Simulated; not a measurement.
# Ho4Ag4Sn4, PBE: a self-consistent calculation at fixed positions

Program: an electronic-structure code (development build), plane waves with its own PAW datasets. The cell is disordered. It was generated, and needn't be a real material.

## Input

Lengths are in Å, energies in eV and positions fractional. Keys for the starting density, mixing and convergence are left out.

```yaml
crystal:
  lattice:
    - [6.521043, -0.424738, 0.375339]
    - [-0.50865, 6.908187, -1.133244]
    - [-0.836551, 0.083828, 6.906107]
  atoms:
    - { symbol: Ho, position: [0.945302, 0.164679, 0.893375] }
    - { symbol: Ho, position: [0.698281, 0.663878, 0.631791] }
    - { symbol: Ho, position: [0.034803, 0.973924, 0.429344] }
    - { symbol: Ho, position: [0.541586, 0.145027, 0.559542] }
    - { symbol: Ag, position: [0.642564, 0.961518, 0.152798] }
    - { symbol: Ag, position: [0.224427, 0.671022, 0.157855] }
    - { symbol: Ag, position: [0.346885, 0.43558, 0.839988] }
    - { symbol: Ag, position: [0.313536, 0.933806, 0.866804] }
    - { symbol: Sn, position: [0.231115, 0.638325, 0.550534] }
    - { symbol: Sn, position: [0.315311, 0.297188, 0.203036] }
    - { symbol: Sn, position: [0.708421, 0.479386, 0.077988] }
    - { symbol: Sn, position: [0.906906, 0.36458, 0.386208] }
kpoints:
  mp_grid: { grid: [3, 3, 3], shift: [0.5, 0.5, 0.0] }
magnetization:
  spin_polarized: false
scf:
  occupations: { method: fermi_dirac }
  lower_state_search: "off"
hamiltonian:
  pseudopotentials: { kind: paw }
  xc: pbe
basis:
  ecutwfc: 420
```

## Result

- Free energy: -99727.7296 eV per cell, -8310.6441 eV per atom (its zero depends on the PAW datasets)
- Energy extrapolated to zero smearing: -99726.3266 eV per cell
- Valence electrons: 216
- k-points at the start of the run: 14
- Spin: not polarised

Electrons near each atom are the smooth valence density's integral over a sphere (radii in Å: Ho 1.40, Ag 1.40, Sn 1.40). The spheres may overlap, only waves up to 11 Å⁻¹ are summed, and the values aren't ionic charges.

| Atom | Electrons |
|---|---|
| Ho 1 | 18.96 |
| Ho 2 | 18.94 |
| Ho 3 | 19.00 |
| Ho 4 | 18.97 |
| Ag 5 | 18.01 |
| Ag 6 | 18.05 |
| Ag 7 | 18.16 |
| Ag 8 | 18.04 |
| Sn 9 | 12.42 |
| Sn 10 | 12.32 |
| Sn 11 | 12.28 |
| Sn 12 | 12.46 |

Long-wave Fourier components of the smooth valence density, as its integral over the cell times exp(-iG·r), in electrons:

| h k l | d, Å | Re | Im |
|---|---|---|---|
| 0 1 0 | 6.865 | 6.70 | -5.52 |
| 0 0 1 | 6.864 | 1.32 | 1.30 |
| 1 0 0 | 6.452 | -9.19 | -13.6 |
| 0 1 -1 | 5.267 | -4.98 | -5.28 |
| 1 -1 0 | 5.117 | -5.20 | 10.7 |
| 1 0 -1 | 4.916 | -11.9 | 0.25 |
| 0 1 1 | 4.524 | -2.60 | -8.10 |
| 1 0 1 | 4.512 | -5.43 | -26.6 |
| 1 1 0 | 4.373 | 17.4 | 4.12 |
| 1 -1 1 | 4.193 | 2.15 | 36.5 |
| 1 -1 -1 | 4.018 | -6.35 | 4.90 |
| 1 1 -1 | 3.977 | -11.3 | -12.4 |
| 1 1 1 | 3.455 | 20.0 | -7.85 |
| 0 2 0 | 3.433 | 18.3 | -13.0 |

This state isn't known to be the ground state.
